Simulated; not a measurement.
# Fe2F6Cs2, PBE +U: a self-consistent calculation at fixed positions

Program: an electronic-structure code (development build), plane waves with its own PAW datasets. The cell is a known structure type with other elements put in, at an estimated volume. It was generated, and needn't be a real material.

## Input

Lengths are in Å, energies in eV and positions fractional. Keys for the starting density, mixing and convergence are left out.

```yaml
crystal:
  lattice:
    - [4.28956189, 0.0, 0.0]
    - [0.0, 4.28956189, 0.0]
    - [0.0, 0.0, 8.57912379]
  symmetry: { detect: false, time_reversal: true }
  atoms:
    - { symbol: Fe, position: [0.0, 0.0, 0.0], spin: 4.0 }
    - { symbol: Fe, position: [0.0, 0.0, 0.5], spin: -4.0 }
    - { symbol: F, position: [0.5, 0.0, 0.0] }
    - { symbol: F, position: [0.5, 0.0, 0.5] }
    - { symbol: F, position: [0.0, 0.5, 0.0] }
    - { symbol: F, position: [0.0, 0.5, 0.5] }
    - { symbol: F, position: [0.0, 0.0, 0.25] }
    - { symbol: F, position: [0.0, 0.0, 0.75] }
    - { symbol: Cs, position: [0.5, 0.5, 0.25] }
    - { symbol: Cs, position: [0.5, 0.5, 0.75] }
kpoints:
  mp_grid: { grid: [4, 4, 2], shift: [0.0, 0.0, 0.5] }
magnetization:
  spin_polarized: true
scf:
  occupations: { method: gaussian, width: 0.0476 }
  lower_state_search: "off"
hamiltonian:
  pseudopotentials: { kind: paw }
  xc: pbe
  hubbard:
    projectors: all-electron-ortho-atomic
    sites: [{ l: d, u_eff: 5.15, site: 0 }, { l: d, u_eff: 5.15, site: 1 }]
basis:
  ecutwfc: 420
```

## Result

- Free energy: -25157.0655 eV per cell, -2515.7066 eV per atom (its zero depends on the PAW datasets)
- Energy extrapolated to zero smearing: -25157.0655 eV per cell
- Valence electrons: 92
- k-points at the start of the run: 16
- Spin: collinear
- Total spin moment of the cell: about 0.0 μB

Electrons near each atom are the smooth valence density's integral over a sphere (radii in Å: Fe 1.40, F 0.96, Cs 1.40). The spheres may overlap, only waves up to 11 Å⁻¹ are summed, and the values aren't ionic charges. The spin moments are the program's own, from other spheres that don't overlap.

| Atom | Electrons | Spin moment, μB |
|---|---|---|
| Fe 1 | 15.04 | 3.53 |
| Fe 2 | 15.04 | -3.53 |
| F 3 | 6.71 | 0.04 |
| F 4 | 6.71 | -0.04 |
| F 5 | 6.71 | 0.04 |
| F 6 | 6.71 | -0.04 |
| F 7 | 6.71 | 0.00 |
| F 8 | 6.71 | 0.00 |
| Cs 9 | 6.76 | 0.00 |
| Cs 10 | 6.76 | 0.00 |

Long-wave Fourier components of the smooth valence density, as its integral over the cell times exp(-iG·r), in electrons:

| h k l | d, Å | Re | Im |
|---|---|---|---|
| 0 0 2 | 4.290 | 28.5 | 0.00 |
| 0 1 0 | 4.290 | 28.5 | 0.00 |
| 1 0 0 | 4.290 | 28.5 | 0.00 |
| 0 1 1 | 3.837 | -0.03 | 0.00 |
| 0 1 -1 | 3.837 | -0.03 | 0.00 |
| 1 0 1 | 3.837 | 0.06 | 0.00 |
| 1 0 -1 | 3.837 | -0.02 | 0.00 |
| 0 1 2 | 3.033 | 17.6 | 0.00 |
| 0 1 -2 | 3.033 | 17.6 | 0.00 |
| 1 0 2 | 3.033 | 17.7 | 0.00 |
| 1 0 -2 | 3.033 | 17.6 | 0.00 |
| 1 1 0 | 3.033 | 17.7 | 0.00 |
| 1 -1 0 | 3.033 | 17.6 | 0.00 |
| 0 0 3 | 2.860 | 0.12 | 0.00 |

This state isn't known to be the ground state.
